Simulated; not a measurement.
# Sr4Si3In2, revPBE: a self-consistent calculation at fixed positions

Program: an electronic-structure code (development build), plane waves with its own PAW datasets. The cell is a crystal's, with a point defect. It was generated, and needn't be a real material.

## Input

Lengths are in Å, energies in eV and positions fractional. Keys for the starting density, mixing and convergence are left out.

```yaml
crystal:
  lattice:
    - [0.007361, 6.149741, -0.003064]
    - [5.329373, -3.068475, 0.004901]
    - [1.992723, 0.006493, -8.200386]
  atoms:
    - { symbol: Sr, position: [0.506813, 0.720827, 0.619454] }
    - { symbol: Sr, position: [0.791285, 0.285932, 0.857171] }
    - { symbol: Sr, position: [0.51009, 0.29565, 0.352337] }
    - { symbol: Sr, position: [0.218215, 0.70588, 0.143032] }
    - { symbol: Si, position: [0.989274, 0.723362, 0.517849] }
    - { symbol: Si, position: [0.714627, 0.740034, 0.994586] }
    - { symbol: Si, position: [0.99993, 0.275169, 0.495649] }
    - { symbol: In, position: [0.143042, 0.972506, 0.764346] }
    - { symbol: In, position: [0.845474, 0.998829, 0.259641] }
kpoints:
  mp_grid: { grid: [4, 4, 3], shift: [0.0, 0.0, 0.5] }
magnetization:
  spin_polarized: false
scf:
  occupations: { method: fermi_dirac }
  lower_state_search: "off"
hamiltonian:
  pseudopotentials: { kind: paw }
  xc: revpbe
basis:
  ecutwfc: 420
```

## Result

- Free energy: -27320.3911 eV per cell, -3035.5990 eV per atom (its zero depends on the PAW datasets)
- Energy extrapolated to zero smearing: -27320.3039 eV per cell
- Valence electrons: 78
- k-points at the start of the run: 26
- Spin: not polarised

Electrons near each atom are the smooth valence density's integral over a sphere (radii in Å: Sr 1.40, Si 1.40, In 1.40). The spheres may overlap, only waves up to 11 Å⁻¹ are summed, and the values aren't ionic charges.

| Atom | Electrons |
|---|---|
| Sr 1 | 8.08 |
| Sr 2 | 8.04 |
| Sr 3 | 8.05 |
| Sr 4 | 8.04 |
| Si 5 | 3.14 |
| Si 6 | 3.08 |
| Si 7 | 3.10 |
| In 8 | 11.48 |
| In 9 | 11.48 |

Long-wave Fourier components of the smooth valence density, as its integral over the cell times exp(-iG·r), in electrons:

| h k l | d, Å | Re | Im |
|---|---|---|---|
| 0 0 1 | 8.202 | -3.86 | -0.66 |
| 1 0 0 | 5.294 | 6.06 | 4.10 |
| 1 -1 0 | 5.284 | 1.84 | 0.65 |
| 0 1 0 | 5.183 | 13.0 | 4.76 |
| 0 1 1 | 4.938 | -0.66 | 2.55 |
| 1 0 1 | 4.716 | 11.7 | 2.38 |
| 1 -1 -1 | 4.705 | -15.2 | -0.27 |
| 1 0 -1 | 4.221 | -0.03 | -1.34 |
| 1 -1 1 | 4.219 | 0.76 | -2.28 |
| 0 0 2 | 4.101 | -16.5 | 2.42 |
| 0 1 -1 | 3.979 | 2.20 | 0.45 |
| 0 1 2 | 3.663 | 4.44 | 4.66 |
| 1 0 2 | 3.451 | -16.5 | 2.80 |
| 1 -1 -2 | 3.445 | -15.9 | 1.10 |

This state isn't known to be the ground state.
